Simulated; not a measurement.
# Ca2O2, PBE: a self-consistent calculation at fixed positions

Program: an electronic-structure code (development build), plane waves with its own PAW datasets. The cell is strained, with displaced atoms. It was generated, and needn't be a real material.

## Input

Lengths are in Å, energies in eV and positions fractional. Keys for the starting density, mixing and convergence are left out.

```yaml
crystal:
  lattice:
    - [-2.495412, 0.028361, 2.399077]
    - [2.474761, 0.028516, 2.378426]
    - [0.000155, 4.726968, 0.056876]
  atoms:
    - { symbol: Ca, position: [0.047379, 0.037747, 0.035751] }
    - { symbol: Ca, position: [0.50172, 0.552665, 0.475481] }
    - { symbol: O, position: [0.011608, 0.007261, 0.480796] }
    - { symbol: O, position: [0.534113, 0.39974, 0.021142] }
kpoints:
  mp_grid: { grid: [5, 5, 4], shift: [0.5, 0.5, 0.0] }
magnetization:
  spin_polarized: false
scf:
  occupations: { method: fermi_dirac }
  lower_state_search: "off"
hamiltonian:
  pseudopotentials: { kind: paw }
  xc: pbe
basis:
  ecutwfc: 420
```

## Result

- Free energy: -4774.5467 eV per cell, -1193.6367 eV per atom (its zero depends on the PAW datasets)
- Energy extrapolated to zero smearing: -4774.5467 eV per cell
- Valence electrons: 32
- k-points at the start of the run: 51
- Spin: not polarised

Electrons near each atom are the smooth valence density's integral over a sphere (radii in Å: Ca 1.40, O 0.95). The spheres may overlap, only waves up to 11 Å⁻¹ are summed, and the values aren't ionic charges.

| Atom | Electrons |
|---|---|
| Ca 1 | 8.98 |
| Ca 2 | 8.69 |
| O 3 | 5.69 |
| O 4 | 5.70 |

Long-wave Fourier components of the smooth valence density, as its integral over the cell times exp(-iG·r), in electrons:

| h k l | d, Å | Re | Im |
|---|---|---|---|
| 0 0 1 | 4.726 | -0.09 | -4.27 |
| 1 0 0 | 3.458 | -0.15 | -1.08 |
| 0 1 0 | 3.429 | 1.17 | -2.63 |
| 1 0 1 | 2.814 | 1.45 | -0.62 |
| 0 1 1 | 2.799 | 1.86 | -5.76 |
| 1 0 -1 | 2.768 | 1.93 | -0.06 |
| 0 1 -1 | 2.753 | 2.58 | -4.81 |
| 1 -1 0 | 2.485 | 15.9 | -1.90 |
| 1 1 0 | 2.388 | 15.5 | -2.72 |
| 0 0 2 | 2.363 | 15.6 | -0.67 |
| 1 -1 -1 | 2.200 | -0.75 | -1.75 |
| 1 -1 1 | 2.199 | -1.20 | -6.23 |
| 1 1 1 | 2.152 | -1.12 | -1.07 |
| 1 1 -1 | 2.111 | -0.10 | 3.17 |

This state isn't known to be the ground state.
